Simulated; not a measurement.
# Sb2Te4Ni4, a composed functional: a self-consistent calculation at fixed positions

Program: an electronic-structure code (development build), plane waves with its own PAW datasets. The cell is strained, with displaced atoms. It was generated, and needn't be a real material.

## Input

Lengths are in Å, energies in eV and positions fractional. Keys for the starting density, mixing and convergence are left out.

```yaml
crystal:
  lattice:
    - [3.854637, -0.031677, 0.013794]
    - [-1.954751, 3.407957, -0.020829]
    - [0.055254, -0.064439, 15.646648]
  atoms:
    - { symbol: Sb, position: [0.298632, 0.683022, 0.244332] }
    - { symbol: Sb, position: [0.679463, 0.354854, 0.746076] }
    - { symbol: Te, position: [0.34657, 0.695786, 0.57139] }
    - { symbol: Te, position: [0.620614, 0.362388, 0.092375] }
    - { symbol: Te, position: [0.33184, 0.676035, 0.899768] }
    - { symbol: Te, position: [0.700972, 0.313429, 0.40349] }
    - { symbol: Ni, position: [0.988943, 0.928277, 0.153097] }
    - { symbol: Ni, position: [0.978328, 0.016233, 0.668383] }
    - { symbol: Ni, position: [0.050985, 0.012691, 0.331863] }
    - { symbol: Ni, position: [0.948689, 0.935972, 0.843564] }
kpoints:
  mp_grid: { grid: [3, 3, 1], shift: [0, 0, 0] }
magnetization:
  spin_polarized: false
scf:
  occupations: { method: fermi_dirac }
hamiltonian:
  pseudopotentials: { kind: paw }
  xc:
    exchange: pbe
    correlation: pbe
    exx: { coeff: 0.449, omega: 0.143 }
basis:
  ecutwfc: 420
```

## Result

The hybrid ran on the mesh above. Its free energy and density were then corrected to a 5×5×2 mesh, by adding the change that a PBE run showed between the two meshes.

- Free energy: -64281.9746 eV per cell, -6428.1975 eV per atom (its zero depends on the PAW datasets)
- Valence electrons: 166
- k-points at the start of the run: 5
- Spin: not polarised

Electrons near each atom are the smooth valence density's integral over a sphere (radii in Å: Sb 1.40, Te 1.40, Ni 1.38). The spheres may overlap, only waves up to 11 Å⁻¹ are summed, and the values aren't ionic charges.

| Atom | Electrons |
|---|---|
| Sb 1 | 13.15 |
| Sb 2 | 13.12 |
| Te 3 | 14.00 |
| Te 4 | 14.31 |
| Te 5 | 14.28 |
| Te 6 | 14.15 |
| Ni 7 | 18.38 |
| Ni 8 | 17.84 |
| Ni 9 | 18.09 |
| Ni 10 | 18.24 |

Long-wave Fourier components of the smooth valence density, as its integral over the cell times exp(-iG·r), in electrons:

| h k l | d, Å | Re | Im |
|---|---|---|---|
| 0 0 1 | 15.646 | 1.50 | -1.27 |
| 0 0 2 | 7.823 | -33.0 | 0.88 |
| 0 0 3 | 5.215 | -5.53 | -1.52 |
| 0 0 4 | 3.912 | -43.3 | -3.64 |
| 0 1 0 | 3.392 | 26.5 | 12.2 |
| 1 -1 0 | 3.375 | 24.3 | -8.89 |
| 1 0 0 | 3.328 | 27.6 | 1.97 |
| 0 1 -1 | 3.320 | -0.10 | 8.34 |
| 0 1 1 | 3.309 | -4.31 | 8.60 |
| 1 -1 1 | 3.306 | -4.13 | -4.33 |
| 1 -1 -1 | 3.292 | 20.7 | -9.44 |
| 1 0 1 | 3.256 | -8.49 | 1.32 |
| 1 0 -1 | 3.254 | 7.79 | 2.85 |
| 0 0 5 | 3.129 | -14.0 | 4.54 |

This state isn't known to be the ground state.
